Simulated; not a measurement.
# Zn4Zr4MgTl, PBE: a self-consistent calculation at fixed positions

Program: an electronic-structure code (development build), plane waves with its own PAW datasets. The cell is a stack of two films. It was generated, and needn't be a real material.

## Input

Lengths are in Å, energies in eV and positions fractional. Keys for the starting density, mixing and convergence are left out.

```yaml
crystal:
  lattice:
    - [3.535571, 0.106441, -0.034085]
    - [-0.106441, -3.510054, 0.013381]
    - [-0.1688, -0.066266, 17.279759]
  atoms:
    - { symbol: Zn, position: [0.426488, 0.067907, 0.041781] }
    - { symbol: Zn, position: [0.413737, 0.01036, 0.221217] }
    - { symbol: Zn, position: [0.387934, 0.059675, 0.395922] }
    - { symbol: Zn, position: [0.41664, 0.084969, 0.575875] }
    - { symbol: Zr, position: [0.932895, 0.546334, 0.134247] }
    - { symbol: Zr, position: [0.934372, 0.559459, 0.310719] }
    - { symbol: Zr, position: [0.911379, 0.568217, 0.481871] }
    - { symbol: Zr, position: [0.920223, 0.551216, 0.663185] }
    - { symbol: Mg, position: [0.195555, 0.741942, 0.796708] }
    - { symbol: Tl, position: [0.68542, 0.241119, 0.910596] }
kpoints:
  mp_grid: { grid: [5, 5, 1], shift: [0.5, 0.5, 0.5] }
magnetization:
  spin_polarized: false
scf:
  occupations: { method: fermi_dirac }
  lower_state_search: "off"
hamiltonian:
  pseudopotentials: { kind: paw }
  xc: pbe
basis:
  ecutwfc: 420
```

## Result

- Free energy: -43378.8758 eV per cell, -4337.8876 eV per atom (its zero depends on the PAW datasets)
- Energy extrapolated to zero smearing: -43378.7248 eV per cell
- Valence electrons: 119
- k-points at the start of the run: 13
- Spin: not polarised

Electrons near each atom are the smooth valence density's integral over a sphere (radii in Å: Zn 1.40, Zr 1.40, Mg 1.40, Tl 1.40). The spheres may overlap, only waves up to 11 Å⁻¹ are summed, and the values aren't ionic charges.

| Atom | Electrons |
|---|---|
| Zn 1 | 11.25 |
| Zn 2 | 11.43 |
| Zn 3 | 11.48 |
| Zn 4 | 11.38 |
| Zr 5 | 9.93 |
| Zr 6 | 10.05 |
| Zr 7 | 9.98 |
| Zr 8 | 9.95 |
| Mg 9 | 8.95 |
| Tl 10 | 11.34 |

Long-wave Fourier components of the smooth valence density, as its integral over the cell times exp(-iG·r), in electrons:

| h k l | d, Å | Re | Im |
|---|---|---|---|
| 0 0 1 | 17.277 | -7.03 | -11.2 |
| 0 0 2 | 8.639 | 2.51 | -2.55 |
| 0 0 3 | 5.759 | -1.96 | 3.17 |
| 0 0 4 | 4.319 | -7.12 | -2.62 |
| 1 0 0 | 3.530 | -6.74 | -6.38 |
| 0 1 0 | 3.505 | 7.83 | -3.20 |
| 1 0 -1 | 3.472 | -3.78 | -1.39 |
| 0 0 5 | 3.455 | 7.03 | -5.21 |
| 1 0 1 | 3.446 | -7.79 | 8.66 |
| 0 1 1 | 3.440 | 1.66 | -11.8 |
| 0 1 -1 | 3.431 | 5.89 | 1.69 |
| 1 0 -2 | 3.290 | -10.2 | 5.81 |
| 0 1 2 | 3.256 | 9.39 | -14.9 |
| 1 0 2 | 3.246 | -12.7 | 4.89 |

This state isn't known to be the ground state.
